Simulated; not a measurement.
# Ni2Hg2, a composed functional: a self-consistent calculation at fixed positions

Program: an electronic-structure code (development build), plane waves with its own PAW datasets. The cell is strained, with displaced atoms. It was generated, and needn't be a real material.

## Input

Lengths are in Å, energies in eV and positions fractional. Keys for the starting density, mixing and convergence are left out.

```yaml
crystal:
  lattice:
    - [4.134516, -0.002315, -0.034816]
    - [-0.002315, 4.133923, -0.155777]
    - [-0.025906, -0.11591, 3.212094]
  atoms:
    - { symbol: Ni, position: [0.004034, 0.492581, 0.442025], spin: 2.0 }
    - { symbol: Ni, position: [0.482087, 0.953651, 0.455014], spin: 2.0 }
    - { symbol: Hg, position: [0.973479, 0.00174, 0.016303] }
    - { symbol: Hg, position: [0.556677, 0.494934, 0.996167] }
kpoints:
  mp_grid: { grid: [3, 3, 3], shift: [0, 0, 0] }
magnetization:
  spin_polarized: true
scf:
  occupations: { method: fermi_dirac }
hamiltonian:
  pseudopotentials: { kind: paw }
  xc: { exchange: pbesol, correlation: pbesol, exx: { coeff: 0.123 } }
basis:
  ecutwfc: 420
```

## Result

The hybrid ran on the mesh above. Its free energy and density were then corrected to a 4×4×6 mesh, by adding the change that a PBEsol run showed between the two meshes.

- Free energy: -38992.1473 eV per cell, -9748.0368 eV per atom (its zero depends on the PAW datasets)
- Valence electrons: 76
- k-points at the start of the run: 14
- Spin: collinear
- Total spin moment of the cell: about -0.2 μB

Electrons near each atom are the smooth valence density's integral over a sphere (radii in Å: Ni 1.38, Hg 1.40). The spheres may overlap, only waves up to 11 Å⁻¹ are summed, and the values aren't ionic charges. The spin moments are the program's own, from other spheres that don't overlap.

| Atom | Electrons | Spin moment, μB |
|---|---|---|
| Ni 1 | 18.04 | -0.07 |
| Ni 2 | 17.95 | -0.08 |
| Hg 3 | 19.03 | -0.01 |
| Hg 4 | 19.03 | -0.01 |

Long-wave Fourier components of the smooth valence density, as its integral over the cell times exp(-iG·r), in electrons:

| h k l | d, Å | Re | Im |
|---|---|---|---|
| 1 0 0 | 4.134 | 0.84 | 5.78 |
| 0 1 0 | 4.126 | -0.63 | 3.06 |
| 0 0 1 | 3.205 | -0.50 | -10.0 |
| 1 -1 0 | 2.923 | -3.46 | 0.92 |
| 1 1 0 | 2.917 | -2.32 | -7.62 |
| 0 1 -1 | 2.627 | -0.69 | -3.18 |
| 1 0 -1 | 2.554 | 1.13 | 9.43 |
| 1 0 1 | 2.513 | 0.31 | 4.74 |
| 0 1 1 | 2.445 | 0.90 | -3.47 |
| 1 1 -1 | 2.229 | 39.4 | -3.25 |
| 1 -1 1 | 2.205 | 39.4 | 1.96 |
| 1 -1 -1 | 2.118 | 35.7 | -10.6 |
| 1 1 1 | 2.092 | 34.7 | 9.03 |
| 2 0 0 | 2.067 | 35.2 | -0.78 |

This state isn't known to be the ground state.
